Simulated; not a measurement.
# SnPd3, r2SCAN +U: a self-consistent calculation at fixed positions

Program: an electronic-structure code (development build), plane waves with its own PAW datasets. The cell is a known structure type with other elements put in, at an estimated volume. It was generated, and needn't be a real material.

## Input

Lengths are in Å, energies in eV and positions fractional. Keys for the starting density, mixing and convergence are left out.

```yaml
crystal:
  lattice:
    - [0.0, 4.099785, 0.0]
    - [4.099785, 0.0, 0.0]
    - [2.049892, 2.049892, -3.706716]
  atoms:
    - { symbol: Sn, position: [0.0, 0.0, 0.0] }
    - { symbol: Pd, position: [0.75, 0.25, 0.5] }
    - { symbol: Pd, position: [0.25, 0.75, 0.5] }
    - { symbol: Pd, position: [0.5, 0.5, 0.0] }
kpoints:
  mp_grid: { grid: [5, 5, 5], shift: [0.0, 0.0, 0.5] }
magnetization:
  spin_polarized: false
scf:
  occupations: { method: methfessel_paxton, width: 0.0111 }
  lower_state_search: "off"
hamiltonian:
  pseudopotentials: { kind: paw }
  xc: r2scan
  hubbard:
    projectors: all-electron-ortho-atomic
    sites: [{ species: Pd, l: d, u_eff: 2.99 }]
basis:
  ecutwfc: 500
```

## Result

- Free energy: -26995.6547 eV per cell, -6748.9137 eV per atom (its zero depends on the PAW datasets)
- Energy extrapolated to zero smearing: -26995.6546 eV per cell
- Valence electrons: 68
- k-points at the start of the run: 18
- Spin: not polarised

Electrons near each atom are the smooth valence density's integral over a sphere (radii in Å: Sn 1.40, Pd 1.40). The spheres may overlap, only waves up to 11 Å⁻¹ are summed, and the values aren't ionic charges.

| Atom | Electrons |
|---|---|
| Sn 1 | 12.32 |
| Pd 2 | 17.51 |
| Pd 3 | 17.51 |
| Pd 4 | 17.50 |

Eigenvalues of the Hubbard occupation matrices (for one spin):

- Pd 2 4d: 0.94 0.94 0.96 0.96 0.97
- Pd 3 4d: 0.94 0.94 0.96 0.96 0.97
- Pd 4 4d: 0.94 0.95 0.95 0.96 0.98

Long-wave Fourier components of the smooth valence density, as the integral over the cell of the density times exp(-iG·r), in electrons:

| h k l | d, Å | Re | Im |
|---|---|---|---|
| 0 0 1 | 3.707 | -4.00 | 0.00 |
| 0 1 0 | 3.588 | -3.96 | 0.00 |
| 0 1 1 | 3.588 | -3.96 | 0.00 |
| 1 0 0 | 3.588 | -3.96 | 0.00 |
| 1 0 1 | 3.588 | -3.96 | 0.00 |
| 1 1 1 | 2.899 | -3.49 | 0.00 |
| 1 -1 0 | 2.899 | -3.49 | 0.00 |
| 1 1 0 | 2.284 | 32.9 | 0.00 |
| 1 1 2 | 2.284 | 32.9 | 0.00 |
| 1 -1 1 | 2.284 | 32.9 | 0.00 |
| 1 -1 -1 | 2.284 | 32.9 | 0.00 |
| 0 1 2 | 2.116 | -2.49 | 0.00 |
| 1 0 2 | 2.116 | -2.49 | 0.00 |
| 0 1 -1 | 2.116 | -2.49 | 0.00 |

This state isn't known to be the ground state.
